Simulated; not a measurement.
# Hg8I4O4, a composed functional: a self-consistent calculation at fixed positions

Program: an electronic-structure code (development build), plane waves with its own PAW datasets. The cell is strained, with displaced atoms. It was generated, and needn't be a real material.

## Input

Lengths are in Å, energies in eV and positions fractional. Keys for the starting density, mixing and convergence are left out.

```yaml
crystal:
  lattice:
    - [0.102696, 6.896131, -0.103082]
    - [8.610371, -3.318588, -0.174283]
    - [1.495566, 0.116762, -6.553439]
  atoms:
    - { symbol: Hg, position: [0.75387, 0.852833, 0.793294] }
    - { symbol: Hg, position: [0.92798, 0.137262, 0.728197] }
    - { symbol: Hg, position: [0.243951, 0.148148, 0.226064] }
    - { symbol: Hg, position: [0.101751, 0.870849, 0.249338] }
    - { symbol: Hg, position: [0.339888, 0.49295, 0.773659] }
    - { symbol: Hg, position: [0.868646, 0.506649, 0.698461] }
    - { symbol: Hg, position: [0.66534, 0.498864, 0.212746] }
    - { symbol: Hg, position: [0.148495, 0.477704, 0.301345] }
    - { symbol: I, position: [0.461218, 0.240291, 0.67956] }
    - { symbol: I, position: [0.228424, 0.753166, 0.810347] }
    - { symbol: I, position: [0.517577, 0.740006, 0.327599] }
    - { symbol: I, position: [0.788404, 0.243606, 0.178167] }
    - { symbol: O, position: [0.644338, 0.593463, 0.860301] }
    - { symbol: O, position: [0.045668, 0.407255, 0.627945] }
    - { symbol: O, position: [0.334446, 0.399659, 0.151034] }
    - { symbol: O, position: [0.943034, 0.591971, 0.347406] }
kpoints:
  mp_grid: { grid: [3, 2, 3], shift: [0.5, 0.0, 0.0] }
magnetization:
  spin_polarized: false
scf:
  occupations: { method: fermi_dirac }
  lower_state_search: "off"
hamiltonian:
  pseudopotentials: { kind: paw }
  xc: { exchange: r2scan, correlation: pbe }
basis:
  ecutwfc: 500
```

## Result

- Free energy: -142986.1721 eV per cell, -8936.6358 eV per atom (its zero depends on the PAW datasets)
- Energy extrapolated to zero smearing: -142986.1720 eV per cell
- Valence electrons: 252
- k-points at the start of the run: 10
- Spin: not polarised

Electrons near each atom are the smooth valence density's integral over a sphere (radii in Å: Hg 1.40, I 1.40, O 0.95). The spheres may overlap, only waves up to 11 Å⁻¹ are summed, and the values aren't ionic charges.

| Atom | Electrons |
|---|---|
| Hg 1 | 18.63 |
| Hg 2 | 18.61 |
| Hg 3 | 18.71 |
| Hg 4 | 18.62 |
| Hg 5 | 18.57 |
| Hg 6 | 18.86 |
| Hg 7 | 18.59 |
| Hg 8 | 18.85 |
| I 9 | 15.12 |
| I 10 | 15.14 |
| I 11 | 15.14 |
| I 12 | 15.14 |
| O 13 | 5.62 |
| O 14 | 5.79 |
| O 15 | 5.69 |
| O 16 | 5.67 |

Long-wave Fourier components of the smooth valence density, as the integral over the cell of the density times exp(-iG·r), in electrons:

| h k l | d, Å | Re | Im |
|---|---|---|---|
| 0 1 0 | 8.393 | -45.3 | -3.67 |
| 0 0 1 | 6.510 | -1.04 | -0.47 |
| 1 0 0 | 6.426 | 16.0 | -6.02 |
| 1 -1 0 | 6.326 | 14.4 | 3.17 |
| 0 1 1 | 5.899 | 3.15 | 3.35 |
| 1 0 1 | 4.879 | -28.6 | 3.89 |
| 1 -1 -1 | 4.697 | 37.3 | -2.55 |
| 0 1 -1 | 4.620 | 11.8 | 2.00 |
| 1 -1 1 | 4.393 | -13.7 | -2.91 |
| 1 1 0 | 4.392 | 10.1 | -5.50 |
| 1 0 -1 | 4.319 | 12.7 | 3.81 |
| 1 -2 0 | 4.298 | 18.5 | -1.14 |
| 0 2 0 | 4.196 | 6.47 | 1.24 |
| 1 1 1 | 4.063 | -9.68 | -1.03 |

This state isn't known to be the ground state.
